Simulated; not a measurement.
# TiCs2Cl6Al4Sr, r2SCAN: a self-consistent calculation at fixed positions

Program: an electronic-structure code (development build), plane waves with its own PAW datasets. The cell is a stack of two films. It was generated, and needn't be a real material.

## Input

Lengths are in Å, energies in eV and positions fractional. Keys for the starting density, mixing and convergence are left out.

```yaml
crystal:
  lattice:
    - [6.871614, 0.004414, 0.006733]
    - [-3.439664, -6.032457, -0.001852]
    - [0.009886, -0.002544, 10.092854]
  atoms:
    - { symbol: Ti, position: [0.484328, 0.274938, 0.34624] }
    - { symbol: Cs, position: [0.137266, 0.603093, 0.496338] }
    - { symbol: Cs, position: [0.804711, 0.952892, 0.188539] }
    - { symbol: Cl, position: [0.607377, 0.578196, 0.489877] }
    - { symbol: Cl, position: [0.77635, 0.424717, 0.161336] }
    - { symbol: Cl, position: [0.338561, 0.971846, 0.191899] }
    - { symbol: Cl, position: [0.17877, 0.107888, 0.472298] }
    - { symbol: Cl, position: [0.603064, 0.120342, 0.496115] }
    - { symbol: Cl, position: [0.320758, 0.425633, 0.18432] }
    - { symbol: Al, position: [0.613352, 0.146014, 0.762418] }
    - { symbol: Al, position: [0.109423, 0.158276, 0.757718] }
    - { symbol: Al, position: [0.528322, 0.488326, 0.904129] }
    - { symbol: Al, position: [0.716211, 0.864555, 0.906521] }
    - { symbol: Sr, position: [0.156121, 0.695572, 0.900742] }
kpoints:
  mp_grid: { grid: [3, 3, 2], shift: [0.5, 0.5, 0.0] }
magnetization:
  spin_polarized: false
scf:
  occupations: { method: fermi_dirac }
  lower_state_search: "off"
hamiltonian:
  pseudopotentials: { kind: paw }
  xc: r2scan
basis:
  ecutwfc: 500
```

## Result

- Free energy: -26107.8457 eV per cell, -1864.8461 eV per atom (its zero depends on the PAW datasets)
- Energy extrapolated to zero smearing: -26107.7314 eV per cell
- Valence electrons: 94
- k-points at the start of the run: 10
- Spin: not polarised

Electrons near each atom are the smooth valence density's integral over a sphere (radii in Å: Ti 1.40, Cs 1.40, Cl 1.28, Al 1.40, Sr 1.40). The spheres may overlap, only waves up to 11 Å⁻¹ are summed, and the values aren't ionic charges.

| Atom | Electrons |
|---|---|
| Ti 1 | 11.12 |
| Cs 2 | 6.69 |
| Cs 3 | 6.71 |
| Cl 4 | 6.26 |
| Cl 5 | 6.23 |
| Cl 6 | 6.27 |
| Cl 7 | 6.32 |
| Cl 8 | 6.32 |
| Cl 9 | 6.24 |
| Al 10 | 1.68 |
| Al 11 | 1.65 |
| Al 12 | 1.86 |
| Al 13 | 2.08 |
| Sr 14 | 7.92 |

Long-wave Fourier components of the smooth valence density, as its integral over the cell times exp(-iG·r), in electrons:

| h k l | d, Å | Re | Im |
|---|---|---|---|
| 0 0 1 | 10.093 | -10.6 | -23.1 |
| 0 1 0 | 6.030 | -2.56 | -8.07 |
| 1 -1 0 | 5.974 | -1.73 | -13.5 |
| 1 0 0 | 5.967 | -13.2 | -6.43 |
| 0 1 1 | 5.178 | -12.7 | 10.8 |
| 0 1 -1 | 5.176 | 11.6 | 11.9 |
| 1 -1 1 | 5.144 | -12.1 | 0.30 |
| 1 0 1 | 5.141 | 10.3 | 12.6 |
| 1 -1 -1 | 5.138 | 3.99 | 13.2 |
| 1 0 -1 | 5.132 | 7.19 | -9.97 |
| 0 0 2 | 5.046 | 4.14 | 5.69 |
| 0 1 2 | 3.871 | -3.26 | 4.80 |
| 0 1 -2 | 3.869 | -4.86 | 8.12 |
| 1 -1 2 | 3.858 | 4.91 | -0.22 |

This state isn't known to be the ground state.
